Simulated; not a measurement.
# P2Lu2Au2, revPBE: a self-consistent calculation at fixed positions

Program: an electronic-structure code (development build), plane waves with its own PAW datasets. The cell is a known structure type with other elements put in, at an estimated volume. It was generated, and needn't be a real material.

## Input

Lengths are in Å, energies in eV and positions fractional. Keys for the starting density, mixing and convergence are left out.

```yaml
crystal:
  lattice:
    - [4.340043, 0.0, 0.0]
    - [-2.170022, 3.758591, 0.0]
    - [0.0, 0.0, 7.052929]
  atoms:
    - { symbol: P, position: [0.3333, 0.6667, 0.2886] }
    - { symbol: P, position: [0.6666, 0.3333, 0.7886] }
    - { symbol: Lu, position: [0.0, 0.0, 0.9941] }
    - { symbol: Lu, position: [0.0, 0.0, 0.4941] }
    - { symbol: Au, position: [0.3333, 0.6667, 0.7] }
    - { symbol: Au, position: [0.6666, 0.3333, 0.2] }
kpoints:
  mp_grid: { grid: [5, 5, 3], shift: [0.0, 0.0, 0.5] }
magnetization:
  spin_polarized: false
scf:
  occupations: { method: fermi_dirac }
  lower_state_search: "off"
hamiltonian:
  pseudopotentials: { kind: paw }
  xc: revpbe
basis:
  ecutwfc: 420
```

## Result

- Free energy: -57320.9099 eV per cell, -9553.4850 eV per atom (its zero depends on the PAW datasets)
- Energy extrapolated to zero smearing: -57320.8256 eV per cell
- Valence electrons: 98
- k-points at the start of the run: 24
- Spin: not polarised

Electrons near each atom are the smooth valence density's integral over a sphere (radii in Å: P 1.39, Lu 1.40, Au 1.40). The spheres may overlap, only waves up to 11 Å⁻¹ are summed, and the values aren't ionic charges.

| Atom | Electrons |
|---|---|
| P 1 | 4.60 |
| P 2 | 4.60 |
| Lu 3 | 22.90 |
| Lu 4 | 22.90 |
| Au 5 | 18.04 |
| Au 6 | 18.04 |

Long-wave Fourier components of the smooth valence density, as its integral over the cell times exp(-iG·r), in electrons:

| h k l | d, Å | Re | Im |
|---|---|---|---|
| 0 1 0 | 3.759 | 22.0 | 0.00 |
| 1 -1 0 | 3.759 | 22.0 | -0.01 |
| 1 0 0 | 3.759 | 22.0 | -0.01 |
| 0 0 2 | 3.526 | 11.6 | -10.6 |
| 0 1 1 | 3.317 | -17.3 | -7.73 |
| 0 1 -1 | 3.317 | 17.3 | -7.73 |
| 1 0 1 | 3.317 | 17.3 | 7.73 |
| 1 0 -1 | 3.317 | -17.3 | 7.72 |
| 1 -1 1 | 3.317 | -17.3 | -7.73 |
| 1 -1 -1 | 3.317 | 17.3 | -7.72 |
| 0 1 2 | 2.572 | 40.0 | 7.63 |
| 0 1 -2 | 2.572 | 40.0 | -7.63 |
| 1 -1 2 | 2.572 | 40.0 | 7.64 |
| 1 -1 -2 | 2.572 | 40.1 | -7.63 |

This state isn't known to be the ground state.
